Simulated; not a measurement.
# Cu4O4K4, PBE +U: a self-consistent calculation at fixed positions

Program: an electronic-structure code (development build), plane waves with its own PAW datasets. The cell matches entry 1536952 of the Crystallography Open Database, at 0.991 times its volume per atom.

## Input

Lengths are in Å, energies in eV and positions fractional. Keys for the starting density, mixing and convergence are left out.

```yaml
crystal:
  lattice:
    - [-4.66133554, 4.66133554, 2.71204977]
    - [4.66133554, -4.66133554, 2.71204977]
    - [4.66133554, 4.66133554, -2.71204977]
  atoms:
    - { symbol: Cu, position: [0.1398, 0.1398, 0.2796], spin: 1.0 }
    - { symbol: Cu, position: [0.1398, 0.8602, 0.0], spin: 1.0 }
    - { symbol: Cu, position: [0.8602, 0.8602, 0.7204], spin: 1.0 }
    - { symbol: Cu, position: [0.8602, 0.1398, 0.0], spin: 1.0 }
    - { symbol: O, position: [0.0, 0.2788, 0.2788], spin: 0.0 }
    - { symbol: O, position: [0.2788, 0.0, 0.2788], spin: 0.0 }
    - { symbol: O, position: [0.0, 0.7212, 0.7212], spin: 0.0 }
    - { symbol: O, position: [0.7212, 0.0, 0.7212], spin: 0.0 }
    - { symbol: K, position: [0.5, 0.1866, 0.6866], spin: 0.0 }
    - { symbol: K, position: [0.1866, 0.5, 0.6866], spin: 0.0 }
    - { symbol: K, position: [0.5, 0.8134, 0.3134], spin: 0.0 }
    - { symbol: K, position: [0.8134, 0.5, 0.3134], spin: 0.0 }
kpoints:
  mp_grid: { grid: [4, 4, 3], shift: [0.5, 0.5, 0.0] }
magnetization:
  spin_polarized: true
scf:
  occupations: { method: fermi_dirac, width: 0.0173 }
  lower_state_search: "off"
hamiltonian:
  pseudopotentials: { kind: paw }
  xc: pbe
  hubbard:
    projectors: all-electron-ortho-atomic
    sites: [{ species: Cu, l: d, u: 5.05, j: 0.44 }]
basis:
  ecutwfc: 420
```

## Result

- Free energy: -34920.9053 eV per cell, -2910.0754 eV per atom (its zero depends on the PAW datasets)
- Energy extrapolated to zero smearing: -34920.9053 eV per cell
- Valence electrons: 136
- k-points at the start of the run: 16
- Spin: collinear, with every site's spin moment under 0.01 μB

Electrons near each atom are the smooth valence density's integral over a sphere (radii in Å: Cu 1.40, O 0.95, K 1.40). The spheres may overlap, only waves up to 11 Å⁻¹ are summed, and the values aren't ionic charges.

| Atom | Electrons |
|---|---|
| Cu 1 | 19.14 |
| Cu 2 | 19.14 |
| Cu 3 | 19.14 |
| Cu 4 | 19.14 |
| O 5 | 5.66 |
| O 6 | 5.66 |
| O 7 | 5.66 |
| O 8 | 5.66 |
| K 9 | 7.84 |
| K 10 | 7.84 |
| K 11 | 7.84 |
| K 12 | 7.84 |

Long-wave Fourier components of the smooth valence density, as the integral over the cell of the density times exp(-iG·r), in electrons:

| h k l | d, Å | Re | Im |
|---|---|---|---|
| 1 -1 0 | 6.592 | 12.9 | 0.00 |
| 0 0 1 | 6.592 | 12.9 | 0.00 |
| 1 0 -1 | 4.688 | 43.8 | 0.00 |
| 0 1 0 | 4.688 | 43.8 | 0.00 |
| 0 1 -1 | 4.688 | 43.8 | 0.00 |
| 1 0 0 | 4.688 | 43.8 | 0.00 |
| 1 -1 -1 | 4.661 | -7.69 | 0.00 |
| 1 -1 1 | 4.661 | -7.69 | 0.00 |
| 0 1 1 | 3.306 | -5.87 | 0.00 |
| 0 1 -2 | 3.306 | -5.87 | 0.00 |
| 1 0 -2 | 3.306 | -5.87 | 0.00 |
| 1 -2 0 | 3.306 | -5.87 | 0.00 |
| 1 -2 1 | 3.306 | -5.87 | 0.00 |
| 2 -1 0 | 3.306 | -5.87 | 0.00 |

This state isn't known to be the ground state.
